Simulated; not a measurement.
# Yb3Li3Eu3, PBE: a self-consistent calculation at fixed positions

Program: an electronic-structure code (development build), plane waves with its own PAW datasets. The cell is a known structure type with other elements put in, at an estimated volume. It was generated, and needn't be a real material.

## Input

Lengths are in Å, energies in eV and positions fractional. Keys for the starting density, mixing and convergence are left out.

```yaml
crystal:
  lattice:
    - [2.4701949, 4.27850032, 0.0]
    - [-2.4701949, 4.27850032, 0.0]
    - [0.0, 0.0, 10.97071907]
  atoms:
    - { symbol: Yb, position: [0.0, 0.0, 0.3334], spin: 5.0 }
    - { symbol: Yb, position: [0.0, 0.0, 0.6666], spin: 5.39 }
    - { symbol: Yb, position: [0.0, 0.0, 0.0], spin: 5.39 }
    - { symbol: Li, position: [0.3333, 0.3334, 0.196] }
    - { symbol: Li, position: [0.3334, 0.3333, 0.804] }
    - { symbol: Li, position: [0.6667, 0.6666, 0.5] }
    - { symbol: Eu, position: [0.6667, 0.6666, 0.1544], spin: 6.0 }
    - { symbol: Eu, position: [0.6666, 0.6667, 0.8456], spin: 6.0 }
    - { symbol: Eu, position: [0.3333, 0.3334, 0.5], spin: 6.0 }
kpoints:
  mp_grid: { grid: [4, 4, 2], shift: [0.0, 0.0, 0.5] }
magnetization:
  spin_polarized: true
scf:
  occupations: { method: cold, width: 0.1054 }
  lower_state_search: "off"
hamiltonian:
  pseudopotentials: { kind: paw }
  xc: pbe
basis:
  ecutwfc: 420
```

## Result

- Free energy: -68295.5673 eV per cell, -7588.3964 eV per atom (its zero depends on the PAW datasets)
- Valence electrons: 132
- Spin: collinear
- Total spin moment of the cell: about 23.2 μB

Electrons near each atom are the smooth valence density's integral over a sphere (radii in Å: Yb 1.40, Li 1.40, Eu 1.40). The spheres may overlap, only waves up to 11 Å⁻¹ are summed, and the values aren't ionic charges. The spin moments are the program's own, from other spheres that don't overlap.

| Atom | Electrons | Spin moment, μB |
|---|---|---|
| Yb 1 | 22.09 | 0.00 |
| Yb 2 | 22.09 | 0.00 |
| Yb 3 | 22.10 | 0.14 |
| Li 4 | 2.80 | 0.11 |
| Li 5 | 2.80 | 0.11 |
| Li 6 | 2.80 | 0.08 |
| Eu 7 | 14.94 | 6.84 |
| Eu 8 | 14.94 | 6.84 |
| Eu 9 | 14.92 | 6.79 |

Long-wave Fourier components of the smooth valence density, as its integral over the cell times exp(-iG·r), in electrons:

| h k l | d, Å | Re | Im |
|---|---|---|---|
| 0 0 1 | 10.971 | 1.12 | 0.00 |
| 0 0 2 | 5.485 | 2.50 | 0.00 |
| 0 1 0 | 4.279 | 36.2 | 8.77 |
| 1 0 0 | 4.279 | 36.2 | 8.77 |
| 1 1 0 | 4.279 | 36.2 | -8.77 |
| 0 1 1 | 3.986 | -0.43 | 18.8 |
| 0 1 -1 | 3.986 | -0.43 | 18.8 |
| 1 0 1 | 3.986 | -0.44 | 18.8 |
| 1 0 -1 | 3.986 | -0.44 | 18.8 |
| 1 1 1 | 3.986 | -0.43 | -18.8 |
| 1 1 -1 | 3.986 | -0.43 | -18.8 |
| 0 0 3 | 3.657 | 15.7 | 0.00 |
| 0 1 2 | 3.374 | -0.92 | -11.5 |
| 0 1 -2 | 3.374 | -0.92 | -11.5 |

A later search on this cell and these settings reached a state 5.8 meV per atom lower, so the state above isn't the ground state.
